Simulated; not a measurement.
# Na2S4Sb2, ωPBEh: a self-consistent calculation at fixed positions

Program: an electronic-structure code (development build), plane waves with its own PAW datasets. The cell matches entry 1530128 of the Crystallography Open Database, at 1.045 times its volume per atom.

## Input

Lengths are in Å, energies in eV and positions fractional. Keys for the starting density, mixing and convergence are left out.

```yaml
crystal:
  lattice:
    - [5.914761, 0.0, 0.0]
    - [-0.007226, 5.911717, 0.0]
    - [-2.760777, -2.766369, 5.728499]
  atoms:
    - { symbol: Na, position: [0.3684, 0.6338, 0.7495] }
    - { symbol: Na, position: [0.6316, 0.3662, 0.2505] }
    - { symbol: S, position: [0.3091, 0.1319, 0.7399] }
    - { symbol: S, position: [0.6909, 0.8681, 0.2601] }
    - { symbol: Sb, position: [0.10271, 0.89721, 0.25] }
    - { symbol: Sb, position: [0.89729, 0.10279, 0.75] }
    - { symbol: S, position: [0.1319, 0.3093, 0.2406] }
    - { symbol: S, position: [0.8681, 0.6907, 0.7594] }
kpoints:
  mp_grid: { grid: [2, 2, 2], shift: [0, 0, 0] }
magnetization:
  spin_polarized: false
scf:
  occupations: { method: fermi_dirac }
hamiltonian:
  pseudopotentials: { kind: paw }
  xc: wpbeh
basis:
  ecutwfc: 420
```

## Result

The hybrid ran on the mesh above. Its free energy and density were then corrected to a 4×4×3 mesh, by adding the change that a PBE run showed between the two meshes.

- Free energy: -19563.7883 eV per cell, -2445.4735 eV per atom (its zero depends on the PAW datasets)
- Valence electrons: 72
- k-points at the start of the run: 8
- Spin: not polarised

Electrons near each atom are the smooth valence density's integral over a sphere (radii in Å: Na 1.40, S 1.32, Sb 1.40). The spheres may overlap, only waves up to 11 Å⁻¹ are summed, and the values aren't ionic charges.

| Atom | Electrons |
|---|---|
| Na 1 | 8.22 |
| Na 2 | 8.22 |
| S 3 | 5.31 |
| S 4 | 5.31 |
| Sb 5 | 12.92 |
| Sb 6 | 12.92 |
| S 7 | 5.31 |
| S 8 | 5.31 |

Long-wave Fourier components of the smooth valence density, as the integral over the cell of the density times exp(-iG·r), in electrons:

| h k l | d, Å | Re | Im |
|---|---|---|---|
| 0 0 1 | 5.729 | -0.09 | 0.00 |
| 1 0 0 | 5.327 | 11.6 | 0.00 |
| 0 1 0 | 5.324 | 11.8 | 0.00 |
| 1 0 -1 | 5.183 | 1.70 | 0.00 |
| 0 1 -1 | 5.182 | -1.51 | 0.00 |
| 1 -1 0 | 4.184 | 11.6 | 0.00 |
| 1 1 -1 | 4.174 | -0.24 | 0.00 |
| 1 1 0 | 3.452 | 21.3 | 0.00 |
| 1 -1 1 | 3.379 | -20.9 | 0.00 |
| 1 -1 -1 | 3.378 | 20.9 | 0.00 |
| 1 1 -2 | 3.300 | -20.7 | 0.00 |
| 1 0 1 | 3.258 | 0.40 | 0.00 |
| 0 1 1 | 3.257 | -0.48 | 0.00 |
| 0 1 -2 | 3.160 | -6.20 | 0.00 |

This state isn't known to be the ground state.
